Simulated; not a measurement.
# Bi2Fe2O6, r2SCAN: a self-consistent calculation at fixed positions

Program: an electronic-structure code (development build), plane waves with its own PAW datasets. The cell matches entry 4501315 of the Crystallography Open Database, at 1.046 times its volume per atom.

## Input

Lengths are in Å, energies in eV and positions fractional. Keys for the starting density, mixing and convergence are left out.

```yaml
crystal:
  lattice:
    - [2.82423123, 1.63056649, 4.68209668]
    - [-2.82423123, 1.63056649, 4.68209668]
    - [0.0, -3.26114312, 4.68209668]
  atoms:
    - { symbol: Bi, position: [0.0006, 0.0006, 0.0006] }
    - { symbol: Bi, position: [0.5006, 0.5006, 0.5006] }
    - { symbol: Fe, position: [0.2207, 0.2207, 0.2207] }
    - { symbol: Fe, position: [0.7207, 0.7207, 0.7207] }
    - { symbol: O, position: [0.4017, 0.5261, 0.936] }
    - { symbol: O, position: [0.936, 0.4017, 0.5261] }
    - { symbol: O, position: [0.5261, 0.936, 0.4017] }
    - { symbol: O, position: [0.436, 0.0261, 0.9017] }
    - { symbol: O, position: [0.0261, 0.9017, 0.436] }
    - { symbol: O, position: [0.9017, 0.436, 0.0261] }
kpoints:
  mp_grid: { grid: [4, 4, 4], shift: [0.5, 0.5, 0.5] }
magnetization:
  spin_polarized: false
scf:
  occupations: { method: fermi_dirac }
  lower_state_search: "off"
hamiltonian:
  pseudopotentials: { kind: paw }
  xc: r2scan
basis:
  ecutwfc: 500
```

## Result

- Free energy: -37200.4863 eV per cell, -3720.0486 eV per atom (its zero depends on the PAW datasets)
- Energy extrapolated to zero smearing: -37200.3314 eV per cell
- Valence electrons: 98
- k-points at the start of the run: 10
- Spin: not polarised

Electrons near each atom are the smooth valence density's integral over a sphere (radii in Å: Bi 1.40, Fe 1.40, O 0.95). The spheres may overlap, only waves up to 11 Å⁻¹ are summed, and the values aren't ionic charges.

| Atom | Electrons |
|---|---|
| Bi 1 | 12.55 |
| Bi 2 | 12.55 |
| Fe 3 | 15.87 |
| Fe 4 | 15.87 |
| O 5 | 5.63 |
| O 6 | 5.63 |
| O 7 | 5.63 |
| O 8 | 5.63 |
| O 9 | 5.63 |
| O 10 | 5.63 |

Long-wave Fourier components of the smooth valence density, as its integral over the cell times exp(-iG·r), in electrons:

| h k l | d, Å | Re | Im |
|---|---|---|---|
| 0 1 1 | 4.014 | -10.3 | -16.1 |
| 1 0 1 | 4.014 | -10.3 | -16.1 |
| 1 1 0 | 4.014 | -10.3 | -16.1 |
| 1 1 2 | 2.853 | 26.2 | 8.69 |
| 1 2 1 | 2.853 | 26.2 | 8.69 |
| 2 1 1 | 2.853 | 26.2 | 8.69 |
| 0 1 -1 | 2.824 | 26.9 | 0.00 |
| 1 0 -1 | 2.824 | 26.9 | 0.00 |
| 1 -1 0 | 2.824 | 26.9 | 0.00 |
| 0 1 2 | 2.418 | -8.35 | 7.18 |
| 1 0 2 | 2.418 | 8.35 | -7.18 |
| 1 2 0 | 2.418 | -8.35 | 7.18 |
| 2 0 1 | 2.418 | -8.35 | 7.18 |
| 2 1 0 | 2.418 | 8.35 | -7.18 |

This state isn't known to be the ground state.
